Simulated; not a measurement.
# Hg4Zn4Br4S4, r2SCAN: a self-consistent calculation at fixed positions

Program: an electronic-structure code (development build), plane waves with its own PAW datasets. The cell is a known structure type with other elements put in, at an estimated volume, with no exact symmetry. It was generated, and needn't be a real material.

## Input

Lengths are in Å, energies in eV and positions fractional. Keys for the starting density, mixing and convergence are left out.

```yaml
crystal:
  lattice:
    - [8.99945591, 0.02724459, -0.02545141]
    - [4.4719413, -9.08321651, -0.04274329]
    - [0.01303159, -0.01506947, -4.60994537]
  atoms:
    - { symbol: Hg, position: [0.731678, 0.999574, 0.474981] }
    - { symbol: Hg, position: [0.275815, 0.003505, 0.504302] }
    - { symbol: Hg, position: [0.867899, 0.293596, 0.505938] }
    - { symbol: Hg, position: [0.121457, 0.73301, 0.475472] }
    - { symbol: Zn, position: [0.605366, 0.283026, 0.050157] }
    - { symbol: Zn, position: [0.42456, 0.715664, 0.019031] }
    - { symbol: Zn, position: [0.882865, 0.706628, 0.967086] }
    - { symbol: Zn, position: [0.126655, 0.294212, 0.011757] }
    - { symbol: Br, position: [0.769163, 0.497862, 0.012273] }
    - { symbol: Br, position: [0.273789, 0.483721, 0.0026] }
    - { symbol: Br, position: [0.529638, 0.983261, 0.97697] }
    - { symbol: Br, position: [0.98714, 0.004478, 0.005285] }
    - { symbol: S, position: [0.598849, 0.243818, 0.464528] }
    - { symbol: S, position: [0.39293, 0.742133, 0.488408] }
    - { symbol: S, position: [0.860909, 0.752256, 0.502214] }
    - { symbol: S, position: [0.104437, 0.265635, 0.532164] }
kpoints:
  mp_grid: { grid: [3, 2, 4], shift: [0.5, 0.5, 0.0] }
magnetization:
  spin_polarized: false
scf:
  occupations: { method: methfessel_paxton, width: 0.0139 }
  lower_state_search: "off"
hamiltonian:
  pseudopotentials: { kind: paw }
  xc: r2scan
basis:
  ecutwfc: 500
```

## Result

- Free energy: -83407.9696 eV per cell, -5212.9981 eV per atom (its zero depends on the PAW datasets)
- Energy extrapolated to zero smearing: -83407.9694 eV per cell
- Valence electrons: 180
- k-points at the start of the run: 12
- Spin: not polarised

Electrons near each atom are the smooth valence density's integral over a sphere (radii in Å: Hg 1.40, Zn 1.40, Br 1.40, S 1.32). The spheres may overlap, only waves up to 11 Å⁻¹ are summed, and the values aren't ionic charges.

| Atom | Electrons |
|---|---|
| Hg 1 | 18.86 |
| Hg 2 | 18.65 |
| Hg 3 | 18.91 |
| Hg 4 | 18.67 |
| Zn 5 | 11.49 |
| Zn 6 | 11.19 |
| Zn 7 | 11.26 |
| Zn 8 | 11.18 |
| Br 9 | 6.10 |
| Br 10 | 6.07 |
| Br 11 | 6.10 |
| Br 12 | 6.08 |
| S 13 | 5.74 |
| S 14 | 5.48 |
| S 15 | 5.71 |
| S 16 | 5.94 |

Long-wave Fourier components of the smooth valence density, as its integral over the cell times exp(-iG·r), in electrons:

| h k l | d, Å | Re | Im |
|---|---|---|---|
| 0 1 0 | 9.097 | 19.1 | -0.02 |
| 1 0 0 | 8.086 | 17.1 | 4.53 |
| 1 1 0 | 8.047 | 10.3 | -0.71 |
| 1 -1 0 | 5.043 | -27.8 | 0.24 |
| 1 2 0 | 5.015 | -27.4 | 4.18 |
| 0 0 1 | 4.610 | -21.8 | -7.17 |
| 0 2 0 | 4.548 | -30.1 | 6.27 |
| 2 1 0 | 4.500 | -35.0 | 1.23 |
| 0 1 1 | 4.123 | -34.7 | -0.68 |
| 0 1 -1 | 4.101 | -31.8 | 0.46 |
| 2 0 0 | 4.043 | -18.7 | 1.39 |
| 2 2 0 | 4.023 | -31.8 | 3.28 |
| 1 1 1 | 4.014 | -9.74 | -6.20 |
| 1 0 1 | 4.008 | -17.0 | 4.72 |

This state isn't known to be the ground state.
